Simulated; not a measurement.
# Mo2Te2Co2O, PBE +U: a self-consistent calculation at fixed positions

Program: an electronic-structure code (development build), plane waves with its own PAW datasets. The cell is a crystal's, with a point defect. It was generated, and needn't be a real material.

## Input

Lengths are in Å, energies in eV and positions fractional. Keys for the starting density, mixing and convergence are left out.

```yaml
crystal:
  lattice:
    - [5.539402, -0.087319, -0.02849]
    - [-0.084135, 5.223474, -0.016365]
    - [-0.048052, -0.028646, 9.186708]
  atoms:
    - { symbol: Mo, position: [0.999537, 0.984989, 0.549925], spin: 2.0 }
    - { symbol: Mo, position: [0.514896, 0.518466, 0.450422], spin: 2.0 }
    - { symbol: Te, position: [0.965327, 0.98444, 0.007498] }
    - { symbol: Te, position: [0.52578, 0.539668, 0.977524] }
    - { symbol: Co, position: [0.049088, 0.50395, 0.261238], spin: 3.0 }
    - { symbol: Co, position: [0.496947, 0.026217, 0.739964], spin: 3.0 }
    - { symbol: O, position: [0.006937, 0.570151, 0.792257] }
kpoints:
  mp_grid: { grid: [3, 4, 2], shift: [0.5, 0.0, 0.5] }
magnetization:
  spin_polarized: true
scf:
  occupations: { method: fermi_dirac }
hamiltonian:
  pseudopotentials: { kind: paw }
  xc: pbe
  hubbard:
    projectors: all-electron-ortho-atomic
    sites:
      - { species: Co, l: d, u_eff: 2.8 }
      - { species: Mo, l: d, u_eff: 1.79 }
basis:
  ecutwfc: 420
```

## Result

- Free energy: -34669.9585 eV per cell, -4952.8512 eV per atom (its zero depends on the PAW datasets)
- Energy extrapolated to zero smearing: -34669.8521 eV per cell
- Valence electrons: 100
- k-points at the start of the run: 12
- Spin: collinear
- Total spin moment of the cell: about 3.1 μB

Electrons near each atom are the smooth valence density's integral over a sphere (radii in Å: Mo 1.40, Te 1.40, Co 1.39, O 0.95). The spheres may overlap, only waves up to 11 Å⁻¹ are summed, and the values aren't ionic charges. The spin moments are the program's own, from other spheres that don't overlap.

| Atom | Electrons | Spin moment, μB |
|---|---|---|
| Mo 1 | 12.06 | 3.87 |
| Mo 2 | 12.10 | -3.90 |
| Te 3 | 13.76 | -0.11 |
| Te 4 | 13.76 | -0.02 |
| Co 5 | 15.75 | 2.07 |
| Co 6 | 15.72 | 2.19 |
| O 7 | 5.20 | -1.10 |

Long-wave Fourier components of the smooth valence density, as its integral over the cell times exp(-iG·r), in electrons:

| h k l | d, Å | Re | Im |
|---|---|---|---|
| 0 0 1 | 9.186 | 4.41 | 7.11 |
| 1 0 0 | 5.537 | 4.77 | 0.92 |
| 0 1 0 | 5.221 | -4.86 | 7.10 |
| 1 0 -1 | 4.764 | 5.13 | 23.4 |
| 1 0 1 | 4.720 | -2.55 | -15.3 |
| 0 0 2 | 4.593 | 7.47 | 5.15 |
| 0 1 -1 | 4.552 | -0.96 | -25.6 |
| 0 1 1 | 4.527 | -0.44 | 31.1 |
| 1 -1 0 | 3.861 | 9.50 | 1.11 |
| 1 1 0 | 3.740 | 7.83 | 6.81 |
| 1 -1 -1 | 3.562 | -3.60 | 5.84 |
| 1 -1 1 | 3.556 | 12.9 | -1.49 |
| 1 0 -2 | 3.554 | -3.25 | 17.4 |
| 1 0 2 | 3.517 | -3.33 | 0.91 |

This state isn't known to be the ground state.
